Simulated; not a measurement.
# Fe2Al2In10, a composed functional: a self-consistent calculation at fixed positions

Program: an electronic-structure code (development build), plane waves with its own PAW datasets. The cell is a slab in vacuum. It was generated, and needn't be a real material.

## Input

Lengths are in Å, energies in eV and positions fractional. Keys for the starting density, mixing and convergence are left out.

```yaml
crystal:
  lattice:
    - [6.363645, 0.0, 0.0]
    - [1.757683, 6.116084, 0.0]
    - [0.0, 0.0, 19.329652]
  atoms:
    - { symbol: Fe, position: [0.839079, 0.832387, 0.177955] }
    - { symbol: Fe, position: [0.647817, 0.649632, 0.381285] }
    - { symbol: Al, position: [0.426768, 0.427925, 0.076078] }
    - { symbol: Al, position: [0.248131, 0.245581, 0.280357] }
    - { symbol: In, position: [0.626803, 0.628109, 0.126674] }
    - { symbol: In, position: [0.431427, 0.437815, 0.331359] }
    - { symbol: In, position: [0.237226, 0.230596, 0.026043] }
    - { symbol: In, position: [0.042829, 0.049016, 0.230165] }
    - { symbol: In, position: [0.331452, 0.342085, 0.178792] }
    - { symbol: In, position: [0.155147, 0.157438, 0.384343] }
    - { symbol: In, position: [0.717886, 0.140706, 0.076916] }
    - { symbol: In, position: [0.533115, 0.95235, 0.282986] }
    - { symbol: In, position: [0.137984, 0.722645, 0.077149] }
    - { symbol: In, position: [0.955271, 0.524722, 0.279489] }
kpoints:
  mp_grid: { grid: [3, 3, 1], shift: [0.0, 0.0, 0.0] }
magnetization:
  spin_polarized: false
scf:
  occupations: { method: cold, width: 0.0371 }
  lower_state_search: "off"
hamiltonian:
  pseudopotentials: { kind: paw }
  xc:
    exchange: { pbe: { weight: 1.0, kappa: 1.295, mu: 0.2754 } }
    correlation: pbe
basis:
  ecutwfc: 420
```

## Result

- Free energy: -66610.3403 eV per cell, -4757.8815 eV per atom (its zero depends on the PAW datasets)
- Energy extrapolated to zero smearing: -66610.3396 eV per cell
- Valence electrons: 168
- k-points at the start of the run: 5
- Spin: not polarised

Electrons near each atom are the smooth valence density's integral over a sphere (radii in Å: Fe 1.40, Al 1.40, In 1.40). The spheres may overlap, only waves up to 11 Å⁻¹ are summed, and the values aren't ionic charges.

| Atom | Electrons |
|---|---|
| Fe 1 | 15.84 |
| Fe 2 | 15.34 |
| Al 3 | 3.64 |
| Al 4 | 4.18 |
| In 5 | 11.73 |
| In 6 | 11.80 |
| In 7 | 11.57 |
| In 8 | 11.73 |
| In 9 | 11.98 |
| In 10 | 11.59 |
| In 11 | 11.61 |
| In 12 | 11.68 |
| In 13 | 11.61 |
| In 14 | 11.71 |

Long-wave Fourier components of the smooth valence density, as its integral over the cell times exp(-iG·r), in electrons:

| h k l | d, Å | Re | Im |
|---|---|---|---|
| 0 0 1 | 19.330 | 27.8 | -121 |
| 0 0 2 | 9.665 | -31.1 | -14.8 |
| 0 0 3 | 6.443 | 15.7 | -21.2 |
| 1 0 0 | 6.116 | -3.49 | -0.80 |
| 0 1 0 | 6.116 | -4.38 | -0.40 |
| 1 0 1 | 5.831 | 12.6 | -1.19 |
| 1 0 -1 | 5.831 | 2.33 | -5.04 |
| 0 1 1 | 5.831 | 12.7 | 0.28 |
| 0 1 -1 | 5.831 | 1.85 | -6.23 |
| 1 0 2 | 5.168 | 3.35 | -20.3 |
| 1 0 -2 | 5.168 | -10.4 | 1.92 |
| 0 1 2 | 5.168 | 5.46 | -19.0 |
| 0 1 -2 | 5.168 | -8.80 | 0.78 |
| 1 1 0 | 5.083 | -22.4 | 3.19 |

This state isn't known to be the ground state.
